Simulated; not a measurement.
# Na, PBE: a self-consistent calculation at fixed positions

Program: an electronic-structure code (development build), plane waves with its own PAW datasets. The cell is a known structure type with other elements put in, then strained and with its atoms displaced. It was generated, and needn't be a real material.

## Input

Lengths are in Å, energies in eV and positions fractional. Keys for the starting density, mixing and convergence are left out.

```yaml
crystal:
  lattice:
    - [0.000813, 2.349601, 2.348525]
    - [2.349762, 0.002399, 2.34694]
    - [2.350375, 2.348629, 0.001785]
  atoms:
    - { symbol: Na, position: [0.963715, 0.99647, 0.949091] }
kpoints:
  mp_grid: { grid: [7, 7, 7], shift: [0.5, 0.5, 0.5] }
magnetization:
  spin_polarized: false
scf:
  occupations: { method: fermi_dirac }
  lower_state_search: "off"
hamiltonian:
  pseudopotentials: { kind: paw }
  xc: pbe
basis:
  ecutwfc: 420
```

## Result

- Free energy: -1486.2846 eV per cell, -1486.2846 eV per atom (its zero depends on the PAW datasets)
- Energy extrapolated to zero smearing: -1486.2792 eV per cell
- Valence electrons: 9
- k-points at the start of the run: 172
- Spin: not polarised

Electrons near each atom are the smooth valence density's integral over a sphere (radii in Å: Na 1.40). The spheres may overlap, only waves up to 11 Å⁻¹ are summed, and the values aren't ionic charges.

| Atom | Electrons |
|---|---|
| Na 1 | 8.33 |

Long-wave Fourier components of the smooth valence density, as its integral over the cell times exp(-iG·r), in electrons:

| h k l | d, Å | Re | Im |
|---|---|---|---|
| 1 1 1 | 2.713 | 5.34 | 3.42 |
| 1 0 0 | 2.712 | 6.18 | 1.43 |
| 0 0 1 | 2.711 | 6.02 | 1.99 |
| 0 1 0 | 2.710 | 6.34 | 0.14 |
| 0 1 1 | 2.350 | 5.58 | 1.98 |
| 1 0 1 | 2.348 | 5.05 | 3.08 |
| 1 1 0 | 2.347 | 5.73 | 1.46 |
| 1 1 2 | 1.661 | 2.84 | 3.50 |
| 2 1 1 | 1.661 | 3.15 | 3.23 |
| 1 2 1 | 1.661 | 3.74 | 2.51 |
| 1 0 -1 | 1.660 | 4.48 | -0.41 |
| 1 -1 0 | 1.660 | 4.41 | 0.92 |
| 0 1 -1 | 1.659 | 4.30 | -1.32 |
| 1 2 2 | 1.417 | 2.25 | 2.91 |

This state isn't known to be the ground state.
